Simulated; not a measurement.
# Cl6ThCs2, PBE: a self-consistent calculation at fixed positions

Program: an electronic-structure code (development build), plane waves with its own PAW datasets. The cell is a known structure type with other elements put in, at an estimated volume. It was generated, and needn't be a real material.

## Input

Lengths are in Å, energies in eV and positions fractional. Keys for the starting density, mixing and convergence are left out.

```yaml
crystal:
  lattice:
    - [7.597137, 0.0, 0.0]
    - [-3.798568, 6.579314, 0.0]
    - [0.0, 0.0, 6.15929]
  atoms:
    - { symbol: Cl, position: [0.17, 0.83, 0.25] }
    - { symbol: Cl, position: [0.17, 0.34, 0.25] }
    - { symbol: Cl, position: [0.66, 0.83, 0.25] }
    - { symbol: Cl, position: [0.83, 0.17, 0.75] }
    - { symbol: Cl, position: [0.34, 0.17, 0.75] }
    - { symbol: Cl, position: [0.83, 0.66, 0.75] }
    - { symbol: Th, position: [0.0, 0.0, 0.0] }
    - { symbol: Cs, position: [0.6667, 0.3333, 0.25] }
    - { symbol: Cs, position: [0.3333, 0.6667, 0.75] }
kpoints:
  mp_grid: { grid: [3, 3, 3], shift: [0.0, 0.0, 0.5] }
magnetization:
  spin_polarized: false
scf:
  occupations: { method: methfessel_paxton, width: 0.2845 }
  lower_state_search: "off"
hamiltonian:
  pseudopotentials: { kind: paw }
  xc: pbe
basis:
  ecutwfc: 420
```

## Result

- Free energy: -31071.7827 eV per cell, -3452.4203 eV per atom (its zero depends on the PAW datasets)
- Energy extrapolated to zero smearing: -31071.7827 eV per cell
- Valence electrons: 72
- k-points at the start of the run: 10
- Spin: not polarised

Electrons near each atom are the smooth valence density's integral over a sphere (radii in Å: Cl 1.28, Th 1.40, Cs 1.40). The spheres may overlap, only waves up to 11 Å⁻¹ are summed, and the values aren't ionic charges.

| Atom | Electrons |
|---|---|
| Cl 1 | 6.23 |
| Cl 2 | 6.23 |
| Cl 3 | 6.23 |
| Cl 4 | 6.23 |
| Cl 5 | 6.23 |
| Cl 6 | 6.23 |
| Th 7 | 8.50 |
| Cs 8 | 6.68 |
| Cs 9 | 6.68 |

Long-wave Fourier components of the smooth valence density, as its integral over the cell times exp(-iG·r), in electrons:

| h k l | d, Å | Re | Im |
|---|---|---|---|
| 1 0 0 | 6.579 | 7.43 | 0.00 |
| 0 1 0 | 6.579 | 7.43 | 0.00 |
| 1 -1 0 | 6.579 | 7.42 | 0.00 |
| 0 0 1 | 6.159 | 8.68 | 0.00 |
| 1 0 1 | 4.496 | 6.33 | 0.00 |
| 1 0 -1 | 4.496 | 7.11 | 0.00 |
| 0 1 1 | 4.496 | 7.11 | 0.00 |
| 0 1 -1 | 4.496 | 6.33 | 0.00 |
| 1 -1 1 | 4.496 | 7.12 | 0.00 |
| 1 -1 -1 | 4.496 | 6.32 | 0.00 |
| 1 1 0 | 3.799 | 5.10 | 0.00 |
| 2 -1 0 | 3.799 | 5.10 | 0.00 |
| 1 -2 0 | 3.799 | 5.10 | 0.00 |
| 2 0 0 | 3.290 | -11.0 | 0.00 |

This state isn't known to be the ground state.
